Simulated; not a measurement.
# Si2Ir2Tb, r2SCAN: a self-consistent calculation at fixed positions

Program: an electronic-structure code (development build), plane waves with its own PAW datasets. The cell is disordered. It was generated, and needn't be a real material.

## Input

Lengths are in Å, energies in eV and positions fractional. Keys for the starting density, mixing and convergence are left out.

```yaml
crystal:
  lattice:
    - [4.437055, -0.231892, 0.693541]
    - [-1.208342, 4.725601, 0.63518]
    - [0.520052, -0.678384, 4.012385]
  atoms:
    - { symbol: Si, position: [0.113555, 0.264671, 0.11941] }
    - { symbol: Si, position: [0.824003, 0.020815, 0.627996] }
    - { symbol: Ir, position: [0.545472, 0.116769, 0.260378] }
    - { symbol: Ir, position: [0.54955, 0.611615, 0.232024] }
    - { symbol: Tb, position: [0.188463, 0.770088, 0.848422] }
kpoints:
  mp_grid: { grid: [4, 4, 5], shift: [0.5, 0.5, 0.5] }
magnetization:
  spin_polarized: false
scf:
  occupations: { method: cold, width: 0.0173 }
hamiltonian:
  pseudopotentials: { kind: paw }
  xc: r2scan
basis:
  ecutwfc: 500
```

## Result

- Free energy: -35126.3316 eV per cell, -7025.2663 eV per atom (its zero depends on the PAW datasets)
- Energy extrapolated to zero smearing: -35126.3316 eV per cell
- Valence electrons: 61
- k-points at the start of the run: 40
- Spin: not polarised

Electrons near each atom are the smooth valence density's integral over a sphere (radii in Å: Si 1.40, Ir 1.40, Tb 1.40). The spheres may overlap, only waves up to 11 Å⁻¹ are summed, and the values aren't ionic charges.

| Atom | Electrons |
|---|---|
| Si 1 | 4.01 |
| Si 2 | 3.73 |
| Ir 3 | 16.53 |
| Ir 4 | 16.37 |
| Tb 5 | 17.26 |

Long-wave Fourier components of the smooth valence density, as the integral over the cell of the density times exp(-iG·r), in electrons:

| h k l | d, Å | Re | Im |
|---|---|---|---|
| 0 1 0 | 4.733 | 3.76 | 12.0 |
| 1 0 0 | 4.157 | -16.6 | -5.29 |
| 0 0 1 | 3.933 | 8.70 | -13.2 |
| 1 -1 0 | 3.638 | -9.69 | -4.21 |
| 1 0 1 | 3.361 | 17.0 | 16.4 |
| 0 1 1 | 3.047 | -11.8 | 9.51 |
| 1 -1 1 | 3.046 | 0.06 | -11.3 |
| 0 1 -1 | 3.003 | 8.97 | 4.90 |
| 1 1 0 | 2.779 | 10.6 | 2.85 |
| 1 0 -1 | 2.527 | -9.73 | -24.4 |
| 1 1 1 | 2.511 | 3.23 | 7.88 |
| 1 -1 -1 | 2.407 | -6.93 | 4.64 |
| 0 2 0 | 2.366 | -6.94 | -12.6 |
| 1 -2 0 | 2.341 | -11.9 | -5.50 |

This state isn't known to be the ground state. Spin polarisation was switched off, and a magnetic state may lie much lower.
